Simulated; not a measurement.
# SBeO7CsSn, PBE: a self-consistent calculation at fixed positions

Program: an electronic-structure code (development build), plane waves with its own PAW datasets. The cell is a stack of two films. It was generated, and needn't be a real material.

## Input

Lengths are in Å, energies in eV and positions fractional. Keys for the starting density, mixing and convergence are left out.

```yaml
crystal:
  lattice:
    - [4.26323, 0.011939, 0.022875]
    - [-0.011939, -4.255556, -0.00309]
    - [0.044006, 0.005945, 8.212605]
  atoms:
    - { symbol: S, position: [0.792367, 0.4544, 0.067967] }
    - { symbol: Be, position: [0.279889, 0.398869, 0.27829] }
    - { symbol: O, position: [0.144642, 0.136721, 0.378318] }
    - { symbol: O, position: [0.009911, 0.556153, 0.175976] }
    - { symbol: O, position: [0.421361, 0.703841, 0.388402] }
    - { symbol: O, position: [0.563332, 0.285405, 0.177952] }
    - { symbol: Cs, position: [0.678456, 0.353627, 0.608216] }
    - { symbol: Sn, position: [0.172829, 0.840556, 0.82253] }
    - { symbol: O, position: [0.663556, 0.840335, 0.835046] }
    - { symbol: O, position: [0.163517, 0.86233, 0.582568] }
    - { symbol: O, position: [0.175062, 0.327135, 0.829836] }
kpoints:
  mp_grid: { grid: [4, 4, 3], shift: [0.5, 0.0, 0.0] }
magnetization:
  spin_polarized: false
scf:
  occupations: { method: fermi_dirac }
  lower_state_search: "off"
hamiltonian:
  pseudopotentials: { kind: paw }
  xc: pbe
basis:
  ecutwfc: 420
```

## Result

- Free energy: -16649.9689 eV per cell, -1513.6335 eV per atom (its zero depends on the PAW datasets)
- Energy extrapolated to zero smearing: -16649.8290 eV per cell
- Valence electrons: 73
- k-points at the start of the run: 24
- Spin: not polarised

Electrons near each atom are the smooth valence density's integral over a sphere (radii in Å: S 1.32, Be 1.31, O 0.95, Cs 1.40, Sn 1.40). The spheres may overlap, only waves up to 11 Å⁻¹ are summed, and the values aren't ionic charges.

| Atom | Electrons |
|---|---|
| S 1 | 7.97 |
| Be 2 | 5.34 |
| O 3 | 5.48 |
| O 4 | 6.15 |
| O 5 | 5.36 |
| O 6 | 5.95 |
| Cs 7 | 6.79 |
| Sn 8 | 12.50 |
| O 9 | 5.59 |
| O 10 | 5.47 |
| O 11 | 5.60 |

Long-wave Fourier components of the smooth valence density, as its integral over the cell times exp(-iG·r), in electrons:

| h k l | d, Å | Re | Im |
|---|---|---|---|
| 0 0 1 | 8.212 | 1.19 | 7.35 |
| 1 0 0 | 4.263 | 4.63 | -11.2 |
| 0 1 0 | 4.255 | -2.22 | 4.24 |
| 0 0 2 | 4.106 | -11.5 | 7.52 |
| 1 0 1 | 3.800 | 8.08 | 9.25 |
| 0 1 -1 | 3.780 | 4.98 | -10.5 |
| 0 1 1 | 3.776 | -14.6 | 10.3 |
| 1 0 -1 | 3.767 | -1.99 | 1.29 |
| 1 -1 0 | 3.020 | -4.45 | -9.42 |
| 1 1 0 | 3.003 | 6.74 | -5.60 |
| 1 0 2 | 2.973 | 11.7 | 4.07 |
| 0 1 -2 | 2.957 | 8.10 | -10.7 |
| 0 1 2 | 2.953 | -7.70 | 9.70 |
| 1 0 -2 | 2.942 | -14.7 | 3.90 |

This state isn't known to be the ground state.
